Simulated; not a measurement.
# ZnO4C4H4, PBE: a self-consistent calculation at fixed positions

Program: an electronic-structure code (development build), plane waves with its own PAW datasets. The cell is strained, with displaced atoms. It was generated, and needn't be a real material.

## Input

Lengths are in Å, energies in eV and positions fractional. Keys for the starting density, mixing and convergence are left out.

```yaml
crystal:
  lattice:
    - [3.904934, 3.029626, -0.030122]
    - [3.928802, -3.059878, 0.056379]
    - [2.029713, 0.077791, -6.061569]
  atoms:
    - { symbol: Zn, position: [0.991751, 0.995437, 0.997008] }
    - { symbol: O, position: [0.815093, 0.204771, 0.750908] }
    - { symbol: O, position: [0.806438, 0.189643, 0.24686] }
    - { symbol: C, position: [0.407575, 0.414554, 0.58631] }
    - { symbol: C, position: [0.597069, 0.600141, 0.413911] }
    - { symbol: H, position: [0.239913, 0.558973, 0.663828] }
    - { symbol: H, position: [0.473505, 0.783014, 0.326323] }
    - { symbol: H, position: [0.290678, 0.310326, 0.510909] }
    - { symbol: H, position: [0.701025, 0.697702, 0.499339] }
    - { symbol: C, position: [0.55637, 0.177045, 0.758351] }
    - { symbol: C, position: [0.802248, 0.448056, 0.243638] }
    - { symbol: O, position: [0.424168, 0.019909, 0.913297] }
    - { symbol: O, position: [0.985062, 0.607202, 0.10563] }
kpoints:
  mp_grid: { grid: [4, 4, 3], shift: [0.0, 0.5, 0.0] }
magnetization:
  spin_polarized: false
scf:
  occupations: { method: fermi_dirac }
  lower_state_search: "off"
hamiltonian:
  pseudopotentials: { kind: paw }
  xc: pbe
basis:
  ecutwfc: 420
```

## Result

- Free energy: -6655.4519 eV per cell, -511.9578 eV per atom (its zero depends on the PAW datasets)
- Energy extrapolated to zero smearing: -6655.4519 eV per cell
- Valence electrons: 56
- k-points at the start of the run: 24
- Spin: not polarised

Electrons near each atom are the smooth valence density's integral over a sphere (radii in Å: Zn 1.40, O 0.95, C 1.06, H 0.66). The spheres may overlap, only waves up to 11 Å⁻¹ are summed, and the values aren't ionic charges.

| Atom | Electrons |
|---|---|
| Zn 1 | 11.70 |
| O 2 | 5.90 |
| O 3 | 5.93 |
| C 4 | 4.59 |
| C 5 | 4.72 |
| H 6 | 0.92 |
| H 7 | 0.87 |
| H 8 | 0.84 |
| H 9 | 0.87 |
| C 10 | 5.35 |
| C 11 | 5.21 |
| O 12 | 5.95 |
| O 13 | 5.86 |

Long-wave Fourier components of the smooth valence density, as its integral over the cell times exp(-iG·r), in electrons:

| h k l | d, Å | Re | Im |
|---|---|---|---|
| 0 0 1 | 6.066 | 11.8 | -0.32 |
| 0 1 0 | 4.748 | 6.52 | -9.48 |
| 1 0 0 | 4.673 | 6.22 | 11.4 |
| 1 0 1 | 4.171 | 20.4 | -8.37 |
| 0 1 1 | 4.113 | 22.2 | 9.07 |
| 1 1 1 | 3.737 | -4.46 | 1.96 |
| 1 1 0 | 3.718 | 11.1 | 1.13 |
| 0 1 -1 | 3.452 | 8.95 | -5.71 |
| 1 0 -1 | 3.363 | 8.36 | 6.46 |
| 1 -1 0 | 3.044 | -2.39 | -1.19 |
| 0 0 2 | 3.033 | 1.39 | -0.22 |
| 1 0 2 | 2.845 | 3.06 | -18.5 |
| 1 1 2 | 2.826 | 4.76 | 0.74 |
| 1 1 -1 | 2.802 | 5.40 | 1.02 |

This state isn't known to be the ground state.
